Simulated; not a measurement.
# Ti, PBE: a self-consistent calculation at fixed positions

Program: an electronic-structure code (development build), plane waves with its own PAW datasets. The system is an isolated atom, molecule or cluster in a periodic box.

## Input

Lengths are in Å, energies in eV and positions fractional. Keys for the starting density, mixing and convergence are left out.

```yaml
crystal:
  lattice:
    - [7.457877, 0.0, 0.0]
    - [0.0, 8.828901, 0.0]
    - [0.0, 0.0, 7.072976]
  atoms:
    - { symbol: Ti, position: [0.590184, 0.163746, 0.341382] }
kpoints:
  mp_grid: { grid: [1, 1, 1], shift: [0.0, 0.0, 0.0] }
magnetization:
  spin_polarized: false
scf:
  occupations: { method: fermi_dirac }
  lower_state_search: "off"
hamiltonian:
  pseudopotentials: { kind: paw }
  xc: pbe
basis:
  ecutwfc: 420
```

## Result

- Free energy: -2493.6876 eV per cell, -2493.6876 eV per atom (its zero depends on the PAW datasets)
- Energy extrapolated to zero smearing: -2493.4113 eV per cell
- Valence electrons: 12
- k-points at the start of the run: 1
- Spin: not polarised

Electrons near each atom are the smooth valence density's integral over a sphere (radii in Å: Ti 1.40). The spheres may overlap, only waves up to 11 Å⁻¹ are summed, and the values aren't ionic charges.

| Atom | Electrons |
|---|---|
| Ti 1 | 10.28 |

Long-wave Fourier components of the smooth valence density, as its integral over the cell times exp(-iG·r), in electrons:

| h k l | d, Å | Re | Im |
|---|---|---|---|
| 0 1 0 | 8.829 | 5.69 | -9.44 |
| 1 0 0 | 7.458 | -8.98 | 5.72 |
| 0 0 1 | 7.073 | -5.70 | -8.82 |
| 1 1 0 | 5.697 | 0.24 | 9.93 |
| 1 -1 0 | 5.697 | -8.90 | -4.43 |
| 0 1 1 | 5.520 | -9.81 | 0.32 |
| 0 1 -1 | 5.520 | 4.31 | 8.82 |
| 1 0 1 | 5.132 | 8.69 | 3.98 |
| 1 0 -1 | 5.132 | 0.07 | -9.56 |
| 1 1 1 | 4.437 | 7.45 | -5.09 |
| 1 1 -1 | 4.437 | -7.70 | -4.71 |
| 1 -1 1 | 4.437 | 1.01 | 8.97 |
| 1 -1 -1 | 4.437 | 7.77 | -4.60 |
| 0 2 0 | 4.415 | -4.24 | -8.01 |

This state isn't known to be the ground state.
